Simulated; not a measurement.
# Ag2Bi2Se4O2La2Br2, r2SCAN: a self-consistent calculation at fixed positions

Program: an electronic-structure code (development build), plane waves with its own PAW datasets. The cell is a stack of two films. It was generated, and needn't be a real material.

## Input

Lengths are in Å, energies in eV and positions fractional. Keys for the starting density, mixing and convergence are left out.

```yaml
crystal:
  lattice:
    - [4.241691, -0.013244, 0.079075]
    - [-1.038703, -6.978677, -0.03084]
    - [0.223455, 0.018449, 11.706638]
  atoms:
    - { symbol: Ag, position: [0.134053, 0.110705, 0.109505] }
    - { symbol: Ag, position: [0.709089, 0.206634, 0.392559] }
    - { symbol: Bi, position: [0.415635, 0.662552, 0.252606] }
    - { symbol: Bi, position: [0.967744, 0.751504, 0.540605] }
    - { symbol: Se, position: [0.523046, 0.86272, 0.030011] }
    - { symbol: Se, position: [0.081873, 0.965205, 0.327024] }
    - { symbol: Se, position: [0.778758, 0.351418, 0.182744] }
    - { symbol: Se, position: [0.303268, 0.443508, 0.475349] }
    - { symbol: O, position: [0.162511, 0.19255, 0.880475] }
    - { symbol: O, position: [0.673217, 0.20131, 0.683555] }
    - { symbol: La, position: [0.657005, 0.359898, 0.879273] }
    - { symbol: La, position: [0.17559, 0.034518, 0.689918] }
    - { symbol: Br, position: [0.659273, 0.838872, 0.877717] }
    - { symbol: Br, position: [0.175161, 0.563811, 0.689477] }
kpoints:
  mp_grid: { grid: [4, 3, 2], shift: [0.5, 0.5, 0.5] }
magnetization:
  spin_polarized: false
scf:
  occupations: { method: fermi_dirac }
  lower_state_search: "off"
hamiltonian:
  pseudopotentials: { kind: paw }
  xc: r2scan
basis:
  ecutwfc: 500
```

## Result

- Free energy: -81197.0159 eV per cell, -5799.7868 eV per atom (its zero depends on the PAW datasets)
- Energy extrapolated to zero smearing: -81196.9543 eV per cell
- Valence electrons: 180
- k-points at the start of the run: 12
- Spin: not polarised

Electrons near each atom are the smooth valence density's integral over a sphere (radii in Å: Ag 1.40, Bi 1.40, Se 1.40, O 0.95, La 1.40, Br 1.40). The spheres may overlap, only waves up to 11 Å⁻¹ are summed, and the values aren't ionic charges.

| Atom | Electrons |
|---|---|
| Ag 1 | 18.00 |
| Ag 2 | 17.99 |
| Bi 3 | 12.58 |
| Bi 4 | 13.00 |
| Se 5 | 15.76 |
| Se 6 | 15.03 |
| Se 7 | 15.01 |
| Se 8 | 14.96 |
| O 9 | 5.64 |
| O 10 | 5.62 |
| La 11 | 8.14 |
| La 12 | 8.33 |
| Br 13 | 6.92 |
| Br 14 | 6.31 |

Long-wave Fourier components of the smooth valence density, as its integral over the cell times exp(-iG·r), in electrons:

| h k l | d, Å | Re | Im |
|---|---|---|---|
| 0 0 1 | 11.700 | -7.39 | -30.6 |
| 0 1 0 | 6.982 | 17.3 | -18.9 |
| 0 1 -1 | 6.004 | 24.1 | 3.38 |
| 0 1 1 | 5.987 | 10.1 | -6.30 |
| 0 0 2 | 5.850 | 2.00 | -0.16 |
| 0 1 -2 | 4.492 | -6.92 | 8.99 |
| 0 1 2 | 4.477 | 7.76 | 7.62 |
| 1 0 0 | 4.195 | 3.55 | -4.27 |
| 1 0 1 | 3.996 | -11.5 | 2.58 |
| 1 0 -1 | 3.904 | -15.6 | 5.60 |
| 0 0 3 | 3.900 | -3.24 | -11.3 |
| 1 -1 0 | 3.849 | 1.90 | 0.97 |
| 1 -1 1 | 3.696 | 7.73 | 11.4 |
| 1 -1 -1 | 3.618 | -1.52 | 8.29 |

This state isn't known to be the ground state.
